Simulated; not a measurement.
# NH3, PBE: a self-consistent calculation at fixed positions

Program: an electronic-structure code (development build), plane waves with its own PAW datasets. The system is an isolated atom, molecule or cluster in a periodic box.

## Input

Lengths are in Å, energies in eV and positions fractional. Keys for the starting density, mixing and convergence are left out.

```yaml
crystal:
  lattice:
    - [11.097863, 0.0, 0.0]
    - [0.0, 10.464126, 0.0]
    - [0.0, 0.0, 10.802672]
  atoms:
    - { symbol: "N", position: [0.518776523, 0.524799191, 0.531167463] }
    - { symbol: H, position: [0.539207662, 0.54492166, 0.44081659] }
    - { symbol: H, position: [0.570908629, 0.45507834, 0.55918341] }
    - { symbol: H, position: [0.429091371, 0.486649638, 0.522626831] }
kpoints:
  mp_grid: { grid: [1, 1, 1], shift: [0.0, 0.0, 0.0] }
magnetization:
  spin_polarized: false
scf:
  occupations: { method: methfessel_paxton, width: 0.0187 }
  lower_state_search: "off"
hamiltonian:
  pseudopotentials: { kind: paw }
  xc: pbe
basis:
  ecutwfc: 420
```

## Result

- Free energy: -432.5309 eV per cell, -108.1327 eV per atom (its zero depends on the PAW datasets)
- Energy extrapolated to zero smearing: -432.5309 eV per cell
- Valence electrons: 8
- k-points at the start of the run: 1
- Spin: not polarised

Electrons near each atom are the smooth valence density's integral over a sphere (radii in Å: N 1.02, H 0.66). The spheres may overlap, only waves up to 11 Å⁻¹ are summed, and the values aren't ionic charges.

| Atom | Electrons |
|---|---|
| N 1 | 5.41 |
| H 2 | 0.95 |
| H 3 | 1.04 |
| H 4 | 0.86 |

Long-wave Fourier components of the smooth valence density, as its integral over the cell times exp(-iG·r), in electrons:

| h k l | d, Å | Re | Im |
|---|---|---|---|
| 1 0 0 | 11.098 | -7.53 | 0.82 |
| 0 0 1 | 10.803 | -7.49 | 1.18 |
| 0 1 0 | 10.464 | -7.54 | 0.80 |
| 1 0 1 | 7.741 | 6.94 | -1.85 |
| 1 0 -1 | 7.741 | 7.19 | 0.35 |
| 1 1 0 | 7.613 | 7.02 | -1.54 |
| 1 -1 0 | 7.613 | 7.20 | 0.02 |
| 0 1 1 | 7.516 | 7.01 | -1.86 |
| 0 1 -1 | 7.516 | 7.13 | 0.36 |
| 1 1 1 | 6.223 | -6.41 | 2.49 |
| 1 1 -1 | 6.223 | -6.76 | 0.37 |
| 1 -1 1 | 6.223 | -6.70 | 0.99 |
| 1 -1 -1 | 6.223 | -6.81 | -1.06 |
| 2 0 0 | 5.549 | 6.30 | -1.46 |

This state isn't known to be the ground state.
